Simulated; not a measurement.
# O2GaLi, a composed functional: a self-consistent calculation at fixed positions

Program: an electronic-structure code (development build), plane waves with its own PAW datasets. The cell is a slab in vacuum. It was generated, and needn't be a real material.

## Input

Lengths are in Å, energies in eV and positions fractional. Keys for the starting density, mixing and convergence are left out.

```yaml
crystal:
  lattice:
    - [2.831464, 0.0, 0.0]
    - [-1.417461, -2.450817, 0.0]
    - [0.0, 0.0, 14.685669]
  atoms:
    - { symbol: O, position: [0.990289, 0.08607, 0.190869] }
    - { symbol: O, position: [0.298481, 0.660554, 0.061256] }
    - { symbol: Ga, position: [0.619243, 0.464455, 0.109309] }
    - { symbol: Li, position: [0.310775, 0.774787, 0.269626] }
kpoints:
  mp_grid: { grid: [7, 7, 1], shift: [0.5, 0.5, 0.0] }
magnetization:
  spin_polarized: false
scf:
  occupations: { method: gaussian, width: 0.0531 }
  lower_state_search: "off"
hamiltonian:
  pseudopotentials: { kind: paw }
  xc: { exchange: r2scan, correlation: pbe }
basis:
  ecutwfc: 500
```

## Result

- Free energy: -5130.8573 eV per cell, -1282.7143 eV per atom (its zero depends on the PAW datasets)
- Energy extrapolated to zero smearing: -5130.8573 eV per cell
- Valence electrons: 28
- k-points at the start of the run: 25
- Spin: not polarised

Electrons near each atom are the smooth valence density's integral over a sphere (radii in Å: O 0.95, Ga 1.40, Li 1.40). The spheres may overlap, only waves up to 11 Å⁻¹ are summed, and the values aren't ionic charges.

| Atom | Electrons |
|---|---|
| O 1 | 5.84 |
| O 2 | 6.18 |
| Ga 3 | 14.82 |
| Li 4 | 3.26 |

Long-wave Fourier components of the smooth valence density, as its integral over the cell times exp(-iG·r), in electrons:

| h k l | d, Å | Re | Im |
|---|---|---|---|
| 0 0 1 | 14.686 | 17.3 | -18.7 |
| 0 0 2 | 7.343 | -0.34 | -19.1 |
| 0 0 3 | 4.895 | -7.09 | -9.90 |
| 0 0 4 | 3.671 | -6.51 | -4.65 |
| 0 0 5 | 2.937 | -6.76 | -2.05 |
| 1 -1 0 | 2.453 | 3.57 | -1.00 |
| 1 0 0 | 2.451 | -3.78 | 0.36 |
| 0 1 0 | 2.451 | -6.33 | 1.22 |
| 0 0 6 | 2.448 | -6.13 | 1.84 |
| 1 -1 1 | 2.419 | 1.80 | -4.84 |
| 1 -1 -1 | 2.419 | 3.09 | 1.70 |
| 1 0 1 | 2.418 | -3.43 | 2.14 |
| 1 0 -1 | 2.418 | -4.88 | -0.17 |
| 0 1 1 | 2.417 | -6.88 | 3.16 |

This state isn't known to be the ground state.
